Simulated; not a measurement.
# Bi2ZnSnS4, PBEsol: a self-consistent calculation at fixed positions

Program: an electronic-structure code (development build), plane waves with its own PAW datasets. The cell is a known structure type with other elements put in, at an estimated volume. It was generated, and needn't be a real material.

## Input

Lengths are in Å, energies in eV and positions fractional. Keys for the starting density, mixing and convergence are left out.

```yaml
crystal:
  lattice:
    - [0.0, 5.876033, 0.0]
    - [5.876033, 0.0, 0.0]
    - [2.938017, 2.938017, -5.865869]
  atoms:
    - { symbol: Bi, position: [0.0, 0.0, 0.0] }
    - { symbol: Bi, position: [0.75, 0.25, 0.5] }
    - { symbol: Zn, position: [0.25, 0.75, 0.5] }
    - { symbol: Sn, position: [0.5, 0.5, 0.0] }
    - { symbol: S, position: [0.37161, 0.88441, 0.74358] }
    - { symbol: S, position: [0.11559, 0.11519, 0.25642] }
    - { symbol: S, position: [0.88481, 0.37201, 0.74358] }
    - { symbol: S, position: [0.62799, 0.62839, 0.25642] }
kpoints:
  mp_grid: { grid: [4, 4, 3], shift: [0.5, 0.5, 0.0] }
magnetization:
  spin_polarized: false
scf:
  occupations: { method: gaussian, width: 0.0177 }
  lower_state_search: "off"
hamiltonian:
  pseudopotentials: { kind: paw }
  xc: pbesol
basis:
  ecutwfc: 420
```

## Result

- Free energy: -37252.5701 eV per cell, -4656.5713 eV per atom (its zero depends on the PAW datasets)
- Energy extrapolated to zero smearing: -37252.5696 eV per cell
- Valence electrons: 80
- k-points at the start of the run: 24
- Spin: not polarised

Electrons near each atom are the smooth valence density's integral over a sphere (radii in Å: Bi 1.40, Zn 1.40, Sn 1.40, S 1.32). The spheres may overlap, only waves up to 11 Å⁻¹ are summed, and the values aren't ionic charges.

| Atom | Electrons |
|---|---|
| Bi 1 | 12.96 |
| Bi 2 | 12.95 |
| Zn 3 | 11.08 |
| Sn 4 | 12.24 |
| S 5 | 5.43 |
| S 6 | 5.43 |
| S 7 | 5.43 |
| S 8 | 5.43 |

Long-wave Fourier components of the smooth valence density, as its integral over the cell times exp(-iG·r), in electrons:

| h k l | d, Å | Re | Im |
|---|---|---|---|
| 0 0 1 | 5.866 | 0.26 | -0.01 |
| 0 1 0 | 5.254 | 0.91 | -1.29 |
| 0 1 1 | 5.254 | 0.91 | 1.29 |
| 1 0 0 | 5.254 | 0.92 | 1.29 |
| 1 0 1 | 5.254 | 0.92 | -1.29 |
| 1 1 1 | 4.155 | 0.56 | 0.00 |
| 1 -1 0 | 4.155 | 0.52 | 0.00 |
| 1 1 0 | 3.391 | 35.5 | -12.6 |
| 1 1 2 | 3.391 | 35.5 | 12.6 |
| 1 -1 1 | 3.391 | 35.5 | -12.6 |
| 1 -1 -1 | 3.391 | 35.5 | 12.6 |
| 0 1 2 | 3.256 | -0.53 | 0.21 |
| 1 0 2 | 3.256 | -0.53 | -0.21 |
| 0 1 -1 | 3.256 | -0.53 | -0.21 |

This state isn't known to be the ground state.
